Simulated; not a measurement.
# Cu4Na2, LDA +U with spin-orbit coupling: a self-consistent calculation at fixed positions

Program: an electronic-structure code (development build), plane waves with its own PAW datasets. The cell is a known structure type with other elements put in, then strained and with its atoms displaced. It was generated, and needn't be a real material.

## Input

Lengths are in Å, energies in eV and positions fractional. Keys for the starting density, mixing and convergence are left out.

```yaml
crystal:
  lattice:
    - [0.00398, 3.592911, 3.607163]
    - [3.671286, 0.016365, 3.594778]
    - [3.662333, 3.571574, 0.025318]
  atoms:
    - { symbol: Cu, position: [0.669328, 0.561283, 0.625944], spin: 1, spin_axis: [0.71575, -0.52823, 0.4568] }
    - { symbol: Cu, position: [0.219471, 0.577465, 0.556002], spin: 1, spin_axis: [0.22065, 0.86972, -0.44148] }
    - { symbol: Cu, position: [0.613742, 0.619575, 0.091], spin: 1, spin_axis: [-0.32078, 0.45526, -0.83057] }
    - { symbol: Cu, position: [0.65876, 0.052987, 0.666063], spin: 1, spin_axis: [0.5038, 0.78351, -0.36372] }
    - { symbol: Na, position: [0.033531, 0.988162, 0.984689] }
    - { symbol: Na, position: [0.25649, 0.253457, 0.299149] }
kpoints:
  mp_grid: { grid: [4, 4, 4], shift: [0.5, 0.5, 0.0] }
magnetization:
  noncollinear: true
  spin_orbit: true
scf:
  occupations: { method: gaussian, width: 0.0384 }
hamiltonian:
  pseudopotentials: { kind: paw_fr }
  xc: lda
  hubbard:
    projectors: all-electron-ortho-atomic
    sites: [{ species: Cu, l: d, u: 3.94, j: 0.67 }]
basis:
  ecutwfc: 420
```

## Result

- Free energy: -29154.7304 eV per cell, -4859.1217 eV per atom (its zero depends on the PAW datasets)
- Energy extrapolated to zero smearing: -29154.7293 eV per cell
- Valence electrons: 94
- k-points at the start of the run: 64
- Spin: spinor wavefunctions, with every site's spin moment under 0.01 μB

Electrons near each atom are the smooth valence density's integral over a sphere (radii in Å: Cu 1.40, Na 1.40). The spheres may overlap, only waves up to 11 Å⁻¹ are summed, and the values aren't ionic charges.

| Atom | Electrons |
|---|---|
| Cu 1 | 18.56 |
| Cu 2 | 18.63 |
| Cu 3 | 18.74 |
| Cu 4 | 18.64 |
| Na 5 | 8.44 |
| Na 6 | 8.50 |

Eigenvalues of the Hubbard occupation matrices (spin and orbital together):

- Cu 1 3d: 0.98 0.98 0.98 0.98 0.99 0.99 0.99 0.99 0.99 0.99
- Cu 2 3d: 0.98 0.98 0.98 0.98 0.99 0.99 0.99 0.99 0.99 0.99
- Cu 3 3d: 0.98 0.98 0.98 0.98 0.99 0.99 0.99 0.99 0.99 0.99
- Cu 4 3d: 0.98 0.98 0.98 0.98 0.99 0.99 0.99 0.99 0.99 0.99

Long-wave Fourier components of the smooth valence density, as its integral over the cell times exp(-iG·r), in electrons:

| h k l | d, Å | Re | Im |
|---|---|---|---|
| 1 1 1 | 4.184 | -8.73 | -19.7 |
| 1 0 0 | 4.178 | -19.2 | 13.8 |
| 0 1 0 | 4.159 | -18.9 | 12.8 |
| 0 0 1 | 4.145 | -16.2 | 16.2 |
| 0 1 1 | 3.665 | 10.0 | 8.03 |
| 1 1 0 | 3.588 | 4.33 | -1.44 |
| 1 0 1 | 3.574 | -13.1 | 3.12 |
| 1 2 1 | 2.568 | 12.8 | -4.10 |
| 1 -1 0 | 2.561 | 17.0 | 8.97 |
| 1 0 -1 | 2.559 | 18.0 | 10.2 |
| 1 1 2 | 2.557 | 10.3 | -8.19 |
| 2 1 1 | 2.546 | 11.8 | 6.11 |
| 0 1 -1 | 2.519 | 14.3 | -1.21 |
| 1 2 2 | 2.204 | 23.5 | -17.6 |

This state isn't known to be the ground state.
